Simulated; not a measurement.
# Cs2Au2Te2, a composed functional: a self-consistent calculation at fixed positions

Program: an electronic-structure code (development build), plane waves with its own PAW datasets. The cell is strained, with displaced atoms. It was generated, and needn't be a real material.

## Input

Lengths are in Å, energies in eV and positions fractional. Keys for the starting density, mixing and convergence are left out.

```yaml
crystal:
  lattice:
    - [6.116255, 0.007733, 0.047408]
    - [0.006633, 5.335233, -0.019819]
    - [0.054743, -0.026683, 7.115885]
  atoms:
    - { symbol: Cs, position: [0.258944, 0.497727, 0.739569] }
    - { symbol: Cs, position: [0.749081, 0.533622, 0.297715] }
    - { symbol: Au, position: [0.013596, 0.022463, 0.99655] }
    - { symbol: Au, position: [0.527678, 0.976367, 0.979763] }
    - { symbol: Te, position: [0.231848, 0.978577, 0.283291] }
    - { symbol: Te, position: [0.76069, 0.001931, 0.677855] }
kpoints:
  mp_grid: { grid: [3, 4, 3], shift: [0.5, 0.5, 0.5] }
magnetization:
  spin_polarized: false
scf:
  occupations: { method: fermi_dirac }
  lower_state_search: "off"
hamiltonian:
  pseudopotentials: { kind: paw }
  xc: { exchange: { rpw86: 0.82, pbe: 0.18 }, correlation: pbesol }
basis:
  ecutwfc: 420
```

## Result

- Free energy: -51982.1282 eV per cell, -8663.6880 eV per atom (its zero depends on the PAW datasets)
- Energy extrapolated to zero smearing: -51982.1282 eV per cell
- Valence electrons: 88
- k-points at the start of the run: 18
- Spin: not polarised

Electrons near each atom are the smooth valence density's integral over a sphere (radii in Å: Cs 1.40, Au 1.40, Te 1.40). The spheres may overlap, only waves up to 11 Å⁻¹ are summed, and the values aren't ionic charges.

| Atom | Electrons |
|---|---|
| Cs 1 | 6.68 |
| Cs 2 | 6.68 |
| Au 3 | 17.91 |
| Au 4 | 17.85 |
| Te 5 | 14.20 |
| Te 6 | 14.18 |

Long-wave Fourier components of the smooth valence density, as the integral over the cell of the density times exp(-iG·r), in electrons:

| h k l | d, Å | Re | Im |
|---|---|---|---|
| 0 0 1 | 7.115 | 22.6 | 1.74 |
| 1 0 0 | 6.116 | 2.29 | 1.55 |
| 0 1 0 | 5.335 | 46.4 | 2.91 |
| 1 0 1 | 4.674 | -13.6 | -5.35 |
| 1 0 -1 | 4.603 | 12.9 | -0.33 |
| 0 1 -1 | 4.284 | 20.7 | -1.50 |
| 0 1 1 | 4.253 | 25.7 | 0.57 |
| 1 1 0 | 4.026 | 2.63 | -2.44 |
| 1 -1 0 | 4.015 | 2.43 | 5.40 |
| 0 0 2 | 3.558 | 2.38 | 1.53 |
| 1 -1 1 | 3.521 | -27.8 | 2.27 |
| 1 1 1 | 3.510 | -28.0 | -6.57 |
| 1 1 -1 | 3.497 | 26.1 | -2.01 |
| 1 -1 -1 | 3.473 | 28.0 | 4.41 |

This state isn't known to be the ground state.
